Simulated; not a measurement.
# Sr2PAgO6, PBE: a self-consistent calculation at fixed positions

Program: an electronic-structure code (development build), plane waves with its own PAW datasets. The cell is a known structure type with other elements put in, at an estimated volume. It was generated, and needn't be a real material.

## Input

Lengths are in Å, energies in eV and positions fractional. Keys for the starting density, mixing and convergence are left out.

```yaml
crystal:
  lattice:
    - [0.0, 5.550759, 0.0]
    - [5.550759, 0.0, 0.0]
    - [2.775379, 2.775379, -4.037509]
  atoms:
    - { symbol: Sr, position: [0.258, 0.758, 0.484] }
    - { symbol: Sr, position: [0.758, 0.258, 0.484] }
    - { symbol: P, position: [0.001, 0.001, 0.998] }
    - { symbol: Ag, position: [0.496, 0.496, 0.008] }
    - { symbol: O, position: [0.767, 0.767, 0.466] }
    - { symbol: O, position: [0.232, 0.232, 0.536] }
    - { symbol: O, position: [0.263, 0.263, 0.956] }
    - { symbol: O, position: [0.263, 0.781, 0.956] }
    - { symbol: O, position: [0.781, 0.781, 0.956] }
    - { symbol: O, position: [0.781, 0.263, 0.956] }
kpoints:
  mp_grid: { grid: [4, 4, 5], shift: [0.0, 0.0, 0.0] }
magnetization:
  spin_polarized: false
scf:
  occupations: { method: fermi_dirac, width: 0.1453 }
  lower_state_search: "off"
hamiltonian:
  pseudopotentials: { kind: paw }
  xc: pbe
basis:
  ecutwfc: 420
```

## Result

- Free energy: -18840.7424 eV per cell, -1884.0742 eV per atom (its zero depends on the PAW datasets)
- Energy extrapolated to zero smearing: -18840.6268 eV per cell
- Valence electrons: 80
- k-points at the start of the run: 27
- Spin: not polarised

Electrons near each atom are the smooth valence density's integral over a sphere (radii in Å: Sr 1.40, P 1.39, Ag 1.40, O 0.95). The spheres may overlap, only waves up to 11 Å⁻¹ are summed, and the values aren't ionic charges.

| Atom | Electrons |
|---|---|
| Sr 1 | 8.02 |
| Sr 2 | 8.02 |
| P 3 | 5.79 |
| Ag 4 | 18.49 |
| O 5 | 5.64 |
| O 6 | 5.65 |
| O 7 | 5.65 |
| O 8 | 5.66 |
| O 9 | 5.65 |
| O 10 | 5.66 |

Long-wave Fourier components of the smooth valence density, as its integral over the cell times exp(-iG·r), in electrons:

| h k l | d, Å | Re | Im |
|---|---|---|---|
| 0 1 1 | 4.574 | -10.2 | 0.55 |
| 1 0 1 | 4.574 | -10.2 | 0.55 |
| 0 1 0 | 4.574 | -10.2 | -0.55 |
| 1 0 0 | 4.574 | -10.2 | -0.55 |
| 0 0 1 | 4.037 | 14.6 | 3.78 |
| 1 1 1 | 3.925 | 15.1 | 0.00 |
| 1 -1 0 | 3.925 | 15.1 | 0.00 |
| 1 1 0 | 2.814 | 13.3 | -0.27 |
| 1 1 2 | 2.814 | 13.3 | 0.27 |
| 1 -1 1 | 2.814 | 13.3 | 0.27 |
| 1 -1 -1 | 2.814 | 13.3 | -0.27 |
| 0 2 1 | 2.775 | 13.0 | 0.00 |
| 2 0 1 | 2.775 | 13.0 | 0.00 |
| 0 1 2 | 2.422 | -11.3 | 1.18 |

This state isn't known to be the ground state.
